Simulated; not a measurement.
# Ce2SN3, PBE: a self-consistent calculation at fixed positions

Program: an electronic-structure code (development build), plane waves with its own PAW datasets. The cell is a known structure type with other elements put in, then strained and with its atoms displaced. It was generated, and needn't be a real material.

## Input

Lengths are in Å, energies in eV and positions fractional. Keys for the starting density, mixing and convergence are left out.

```yaml
crystal:
  lattice:
    - [0.000703, 3.596015, 0.00699]
    - [3.921256, 0.000765, -0.001997]
    - [1.964298, 1.785747, -6.507362]
  atoms:
    - { symbol: Ce, position: [0.357783, 0.355382, 0.291223] }
    - { symbol: Ce, position: [0.655594, 0.629288, 0.710956] }
    - { symbol: S, position: [0.989801, 0.99008, 0.008181] }
    - { symbol: "N", position: [0.008661, 0.495305, 0.996948] }
    - { symbol: "N", position: [0.167735, 0.162813, 0.678327] }
    - { symbol: "N", position: [0.836788, 0.830399, 0.32219] }
kpoints:
  mp_grid: { grid: [5, 5, 3], shift: [0.5, 0.0, 0.0] }
magnetization:
  spin_polarized: false
scf:
  occupations: { method: fermi_dirac }
  lower_state_search: "off"
hamiltonian:
  pseudopotentials: { kind: paw }
  xc: pbe
basis:
  ecutwfc: 420
```

## Result

- Free energy: -15209.5582 eV per cell, -2534.9264 eV per atom (its zero depends on the PAW datasets)
- Energy extrapolated to zero smearing: -15209.4056 eV per cell
- Valence electrons: 45
- k-points at the start of the run: 38
- Spin: not polarised

Electrons near each atom are the smooth valence density's integral over a sphere (radii in Å: Ce 1.40, S 1.32, N 1.02). The spheres may overlap, only waves up to 11 Å⁻¹ are summed, and the values aren't ionic charges.

| Atom | Electrons |
|---|---|
| Ce 1 | 9.31 |
| Ce 2 | 9.30 |
| S 3 | 5.55 |
| N 4 | 4.86 |
| N 5 | 4.70 |
| N 6 | 4.72 |

Long-wave Fourier components of the smooth valence density, as its integral over the cell times exp(-iG·r), in electrons:

| h k l | d, Å | Re | Im |
|---|---|---|---|
| 0 0 1 | 6.510 | 0.73 | -0.11 |
| 0 1 1 | 3.756 | -3.25 | -0.35 |
| 0 1 0 | 3.754 | -4.73 | -0.23 |
| 1 0 0 | 3.470 | 3.97 | 0.20 |
| 1 0 1 | 3.463 | 3.92 | 0.20 |
| 0 0 2 | 3.255 | -7.12 | -0.01 |
| 0 1 2 | 2.911 | 0.55 | -0.16 |
| 0 1 -1 | 2.908 | 0.11 | 0.51 |
| 1 0 -1 | 2.774 | 6.19 | -0.18 |
| 1 0 2 | 2.764 | 6.02 | -0.42 |
| 1 1 1 | 2.651 | 12.1 | 0.19 |
| 1 -1 0 | 2.650 | 12.1 | -0.60 |
| 1 -1 -1 | 2.457 | -5.60 | 0.62 |
| 1 1 0 | 2.457 | -5.37 | 0.24 |

This state isn't known to be the ground state.
